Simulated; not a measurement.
# Sr2Tl3S2Rh2, LDA: a self-consistent calculation at fixed positions

Program: an electronic-structure code (development build), plane waves with its own PAW datasets. The cell is a known structure type with other elements put in, at an estimated volume. It was generated, and needn't be a real material.

## Input

Lengths are in Å, energies in eV and positions fractional. Keys for the starting density, mixing and convergence are left out.

```yaml
crystal:
  lattice:
    - [0.0, 4.39836, 0.0]
    - [4.39836, 0.0, 0.0]
    - [2.19918, 2.19918, -10.220296]
  atoms:
    - { symbol: Sr, position: [0.5921, 0.5921, 0.8158] }
    - { symbol: Sr, position: [0.4079, 0.4079, 0.1842] }
    - { symbol: Tl, position: [0.0, 0.0, 0.0] }
    - { symbol: S, position: [0.171, 0.171, 0.658] }
    - { symbol: S, position: [0.829, 0.829, 0.342] }
    - { symbol: Tl, position: [0.25, 0.75, 0.5] }
    - { symbol: Tl, position: [0.75, 0.25, 0.5] }
    - { symbol: Rh, position: [0.0, 0.5, 0.0], spin: 1.0 }
    - { symbol: Rh, position: [0.5, 0.0, 0.0], spin: 1.0 }
kpoints:
  mp_grid: { grid: [4, 4, 2], shift: [0.5, 0.5, 0.5] }
magnetization:
  spin_polarized: true
scf:
  occupations: { method: fermi_dirac }
hamiltonian:
  pseudopotentials: { kind: paw }
  xc: lda
basis:
  ecutwfc: 420
```

## Result

- Free energy: -54621.3099 eV per cell, -6069.0344 eV per atom (its zero depends on the PAW datasets)
- Energy extrapolated to zero smearing: -54621.2573 eV per cell
- Valence electrons: 105
- k-points at the start of the run: 10
- Spin: collinear, with every site's spin moment under 0.01 μB

Electrons near each atom are the smooth valence density's integral over a sphere (radii in Å: Sr 1.40, Tl 1.40, S 1.32, Rh 1.40). The spheres may overlap, only waves up to 11 Å⁻¹ are summed, and the values aren't ionic charges.

| Atom | Electrons |
|---|---|
| Sr 1 | 8.16 |
| Sr 2 | 8.16 |
| Tl 3 | 12.72 |
| S 4 | 5.27 |
| S 5 | 5.27 |
| Tl 6 | 11.46 |
| Tl 7 | 11.46 |
| Rh 8 | 17.06 |
| Rh 9 | 17.06 |

Long-wave Fourier components of the smooth valence density, as its integral over the cell times exp(-iG·r), in electrons:

| h k l | d, Å | Re | Im |
|---|---|---|---|
| 0 0 1 | 10.220 | 21.7 | 0.00 |
| 0 0 2 | 5.110 | 46.0 | 0.00 |
| 0 1 0 | 4.300 | 2.26 | 0.00 |
| 0 1 1 | 4.300 | 2.26 | 0.00 |
| 1 0 0 | 4.300 | 2.26 | 0.00 |
| 1 0 1 | 4.300 | 2.26 | 0.00 |
| 0 1 2 | 3.695 | 2.99 | 0.00 |
| 0 1 -1 | 3.695 | 2.99 | 0.00 |
| 1 0 2 | 3.695 | 2.99 | 0.00 |
| 1 0 -1 | 3.695 | 2.99 | 0.00 |
| 0 0 3 | 3.407 | 12.1 | 0.00 |
| 1 1 1 | 3.110 | -14.3 | 0.00 |
| 1 -1 0 | 3.110 | -14.3 | 0.00 |
| 0 1 3 | 2.994 | 19.0 | 0.00 |

This state isn't known to be the ground state.
